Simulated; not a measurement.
# Hf2Pd4, r2SCANh: a self-consistent calculation at fixed positions

Program: an electronic-structure code (development build), plane waves with its own PAW datasets. The cell is a known structure type with other elements put in, at an estimated volume. It was generated, and needn't be a real material.

## Input

Lengths are in Å, energies in eV and positions fractional. Keys for the starting density, mixing and convergence are left out.

```yaml
crystal:
  lattice:
    - [0.0, 3.599894, 3.599894]
    - [3.599894, 0.0, 3.599894]
    - [3.599894, 3.599894, 0.0]
  atoms:
    - { symbol: Hf, position: [0.0, 0.0, 0.0] }
    - { symbol: Hf, position: [0.25, 0.25, 0.25] }
    - { symbol: Pd, position: [0.625, 0.625, 0.625] }
    - { symbol: Pd, position: [0.125, 0.625, 0.625] }
    - { symbol: Pd, position: [0.625, 0.625, 0.125] }
    - { symbol: Pd, position: [0.625, 0.125, 0.625] }
kpoints:
  mp_grid: { grid: [3, 3, 3], shift: [0, 0, 0] }
magnetization:
  spin_polarized: false
scf:
  occupations: { method: gaussian, width: 0.0486 }
hamiltonian:
  pseudopotentials: { kind: paw }
  xc: r2scanh
basis:
  ecutwfc: 500
```

## Result

The hybrid ran on the mesh above. Its free energy and density were then corrected to a 4×4×4 mesh, by adding the change that an r2SCAN run showed between the two meshes.

- Free energy: -59406.1997 eV per cell, -9901.0333 eV per atom (its zero depends on the PAW datasets)
- Valence electrons: 124
- k-points at the start of the run: 4
- Spin: not polarised

Electrons near each atom are the smooth valence density's integral over a sphere (radii in Å: Hf 1.40, Pd 1.40). The spheres may overlap, only waves up to 11 Å⁻¹ are summed, and the values aren't ionic charges.

| Atom | Electrons |
|---|---|
| Hf 1 | 23.91 |
| Hf 2 | 23.91 |
| Pd 3 | 17.81 |
| Pd 4 | 17.81 |
| Pd 5 | 17.81 |
| Pd 6 | 17.81 |

Long-wave Fourier components of the smooth valence density, as the integral over the cell of the density times exp(-iG·r), in electrons:

| h k l | d, Å | Re | Im |
|---|---|---|---|
| 0 0 1 | 4.157 | 0.45 | -0.45 |
| 0 1 0 | 4.157 | 0.45 | -0.45 |
| 1 0 0 | 4.157 | 0.45 | -0.45 |
| 1 1 1 | 4.157 | 0.45 | 0.45 |
| 0 1 -1 | 2.546 | 30.6 | 0.00 |
| 1 0 -1 | 2.546 | 30.6 | 0.00 |
| 1 1 2 | 2.546 | 30.6 | 0.00 |
| 1 2 1 | 2.546 | 30.6 | 0.00 |
| 1 -1 0 | 2.546 | 30.6 | 0.00 |
| 2 1 1 | 2.546 | 30.6 | 0.00 |
| 0 1 2 | 2.171 | 25.0 | 25.0 |
| 0 2 1 | 2.171 | 25.0 | 25.0 |
| 1 0 2 | 2.171 | 25.0 | 25.0 |
| 1 1 -1 | 2.171 | 25.0 | -25.0 |

This state isn't known to be the ground state.
